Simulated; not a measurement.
# S4CaAgLi2, PBE: a self-consistent calculation at fixed positions

Program: an electronic-structure code (development build), plane waves with its own PAW datasets. The cell is disordered. It was generated, and needn't be a real material.

## Input

Lengths are in Å, energies in eV and positions fractional. Keys for the starting density, mixing and convergence are left out.

```yaml
crystal:
  lattice:
    - [5.947242, -0.27632, -0.708939]
    - [0.297582, 4.999924, 0.186981]
    - [-0.5681, 0.396031, 4.915796]
  atoms:
    - { symbol: S, position: [0.850053, 0.056992, 0.514969] }
    - { symbol: S, position: [0.283955, 0.784769, 0.206705] }
    - { symbol: S, position: [0.899825, 0.719378, 0.167557] }
    - { symbol: S, position: [0.534237, 0.878302, 0.923965] }
    - { symbol: Ca, position: [0.673499, 0.548008, 0.585312] }
    - { symbol: Ag, position: [0.190288, 0.596353, 0.677677] }
    - { symbol: Li, position: [0.963759, 0.224511, 0.07663] }
    - { symbol: Li, position: [0.413005, 0.257765, 0.139216] }
kpoints:
  mp_grid: { grid: [3, 4, 4], shift: [0.5, 0.0, 0.0] }
magnetization:
  spin_polarized: false
scf:
  occupations: { method: fermi_dirac }
  lower_state_search: "off"
hamiltonian:
  pseudopotentials: { kind: paw }
  xc: pbe
basis:
  ecutwfc: 420
```

## Result

- Free energy: -13427.5627 eV per cell, -1678.4453 eV per atom (its zero depends on the PAW datasets)
- Energy extrapolated to zero smearing: -13427.5125 eV per cell
- Valence electrons: 59
- k-points at the start of the run: 26
- Spin: not polarised

Electrons near each atom are the smooth valence density's integral over a sphere (radii in Å: S 1.32, Ca 1.40, Ag 1.40, Li 1.40). The spheres may overlap, only waves up to 11 Å⁻¹ are summed, and the values aren't ionic charges.

| Atom | Electrons |
|---|---|
| S 1 | 5.28 |
| S 2 | 5.42 |
| S 3 | 5.41 |
| S 4 | 5.35 |
| Ca 5 | 8.59 |
| Ag 6 | 18.03 |
| Li 7 | 2.70 |
| Li 8 | 2.66 |

Long-wave Fourier components of the smooth valence density, as its integral over the cell times exp(-iG·r), in electrons:

| h k l | d, Å | Re | Im |
|---|---|---|---|
| 1 0 0 | 5.825 | 3.82 | -5.93 |
| 0 1 0 | 4.979 | -12.7 | 17.0 |
| 0 0 1 | 4.794 | -7.35 | 9.92 |
| 1 0 -1 | 4.225 | -9.89 | -2.18 |
| 1 1 0 | 3.853 | 4.91 | 8.50 |
| 1 -1 0 | 3.720 | -9.41 | 6.97 |
| 0 1 1 | 3.671 | 3.88 | -14.8 |
| 1 -1 -1 | 3.349 | 8.12 | 6.31 |
| 1 0 1 | 3.335 | 3.71 | -0.58 |
| 0 1 -1 | 3.271 | 14.5 | 9.14 |
| 1 1 -1 | 3.107 | 0.11 | -5.16 |
| 2 0 0 | 2.913 | -9.75 | -5.59 |
| 1 1 1 | 2.909 | -13.0 | -0.95 |
| 2 0 -1 | 2.801 | -3.42 | 15.8 |

This state isn't known to be the ground state.
